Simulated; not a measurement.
# NaScSe2, r2SCAN: a self-consistent calculation at fixed positions

Program: an electronic-structure code (development build), plane waves with its own PAW datasets. The cell is strained, with displaced atoms. It was generated, and needn't be a real material.

## Input

Lengths are in Å, energies in eV and positions fractional. Keys for the starting density, mixing and convergence are left out.

```yaml
crystal:
  lattice:
    - [1.87921, 3.302328, -0.060576]
    - [-1.919086, 3.325351, -0.017163]
    - [-0.063171, -2.288274, 6.805019]
  atoms:
    - { symbol: Na, position: [0.002815, 0.016507, 0.963944] }
    - { symbol: Sc, position: [0.560081, 0.504884, 0.507733] }
    - { symbol: Se, position: [0.2107, 0.244645, 0.706916] }
    - { symbol: Se, position: [0.751355, 0.811419, 0.262556] }
kpoints:
  mp_grid: { grid: [6, 6, 3], shift: [0.0, 0.0, 0.0] }
magnetization:
  spin_polarized: false
scf:
  occupations: { method: fermi_dirac }
  lower_state_search: "off"
hamiltonian:
  pseudopotentials: { kind: paw }
  xc: r2scan
basis:
  ecutwfc: 500
```

## Result

- Free energy: -14592.0738 eV per cell, -3648.0184 eV per atom (its zero depends on the PAW datasets)
- Energy extrapolated to zero smearing: -14592.0737 eV per cell
- Valence electrons: 52
- k-points at the start of the run: 56
- Spin: not polarised

Electrons near each atom are the smooth valence density's integral over a sphere (radii in Å: Na 1.40, Sc 1.40, Se 1.40). The spheres may overlap, only waves up to 11 Å⁻¹ are summed, and the values aren't ionic charges.

| Atom | Electrons |
|---|---|
| Na 1 | 8.33 |
| Sc 2 | 9.66 |
| Se 3 | 15.39 |
| Se 4 | 15.17 |

Long-wave Fourier components of the smooth valence density, as its integral over the cell times exp(-iG·r), in electrons:

| h k l | d, Å | Re | Im |
|---|---|---|---|
| 0 0 1 | 6.776 | -6.58 | 1.74 |
| 0 0 2 | 3.388 | -8.69 | -1.84 |
| 1 1 -1 | 3.282 | -3.56 | 0.63 |
| 0 1 0 | 3.274 | 4.89 | -1.39 |
| 1 0 0 | 3.219 | 3.62 | 2.66 |
| 1 0 -1 | 3.148 | -9.86 | -4.34 |
| 0 1 -1 | 3.142 | -8.84 | 4.01 |
| 1 1 0 | 3.128 | -8.55 | -2.22 |
| 1 1 -2 | 2.806 | 31.4 | -10.5 |
| 0 1 1 | 2.786 | 31.5 | -1.21 |
| 1 0 1 | 2.716 | 30.4 | 3.14 |
| 1 0 -2 | 2.592 | 4.61 | -1.55 |
| 0 1 -2 | 2.558 | 2.42 | -4.62 |
| 1 1 1 | 2.539 | 10.8 | 3.39 |

This state isn't known to be the ground state.
